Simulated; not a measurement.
# P3Si2Zn2, PBE: a self-consistent calculation at fixed positions

Program: an electronic-structure code (development build), plane waves with its own PAW datasets. The cell is a crystal's, with a point defect. It was generated, and needn't be a real material.

## Input

Lengths are in Å, energies in eV and positions fractional. Keys for the starting density, mixing and convergence are left out.

```yaml
crystal:
  lattice:
    - [0.114483, 5.482336, -0.019864]
    - [5.383279, 0.114483, 0.095127]
    - [2.655348, 2.817941, -5.466465]
  atoms:
    - { symbol: P, position: [0.357547, 0.36745, 0.73906] }
    - { symbol: P, position: [0.899127, 0.869292, 0.74888] }
    - { symbol: P, position: [0.126798, 0.618588, 0.265508] }
    - { symbol: Si, position: [0.511966, 0.496565, 0.986464] }
    - { symbol: Si, position: [0.26429, 0.751093, 0.494075] }
    - { symbol: Zn, position: [0.003779, 0.982534, 0.005815] }
    - { symbol: Zn, position: [0.789907, 0.254667, 0.512798] }
kpoints:
  mp_grid: { grid: [4, 4, 3], shift: [0.5, 0.0, 0.0] }
magnetization:
  spin_polarized: false
scf:
  occupations: { method: fermi_dirac }
  lower_state_search: "off"
hamiltonian:
  pseudopotentials: { kind: paw }
  xc: pbe
total_charge: 1
basis:
  ecutwfc: 420
```

## Result

- Free energy: -10181.0248 eV per cell, -1454.4321 eV per atom (its zero depends on the PAW datasets)
- Energy extrapolated to zero smearing: -10180.9922 eV per cell
- Valence electrons: 46
- k-points at the start of the run: 24
- Spin: not polarised

Electrons near each atom are the smooth valence density's integral over a sphere (radii in Å: P 1.39, Si 1.40, Zn 1.40). The spheres may overlap, only waves up to 11 Å⁻¹ are summed, and the values aren't ionic charges.

| Atom | Electrons |
|---|---|
| P 1 | 4.49 |
| P 2 | 4.59 |
| P 3 | 4.57 |
| Si 4 | 2.93 |
| Si 5 | 3.28 |
| Zn 6 | 11.25 |
| Zn 7 | 11.33 |

Long-wave Fourier components of the smooth valence density, as its integral over the cell times exp(-iG·r), in electrons:

| h k l | d, Å | Re | Im |
|---|---|---|---|
| 0 0 1 | 5.501 | -0.66 | 4.33 |
| 1 0 1 | 4.920 | 2.72 | -9.27 |
| 0 1 0 | 4.899 | 5.04 | -4.47 |
| 1 0 0 | 4.888 | 13.2 | 4.35 |
| 0 1 1 | 4.766 | 11.7 | 10.7 |
| 1 1 1 | 3.921 | -2.14 | 3.53 |
| 1 -1 0 | 3.759 | 2.67 | 0.52 |
| 1 1 0 | 3.223 | 19.2 | 4.31 |
| 1 1 2 | 3.164 | 18.8 | -9.39 |
| 1 -1 1 | 3.148 | 19.2 | 1.69 |
| 0 1 -1 | 3.080 | 5.85 | 7.31 |
| 1 -1 -1 | 3.061 | 18.7 | -7.91 |
| 1 0 2 | 3.059 | 9.35 | 7.89 |
| 1 0 -1 | 3.036 | 7.15 | -6.00 |

This state isn't known to be the ground state.
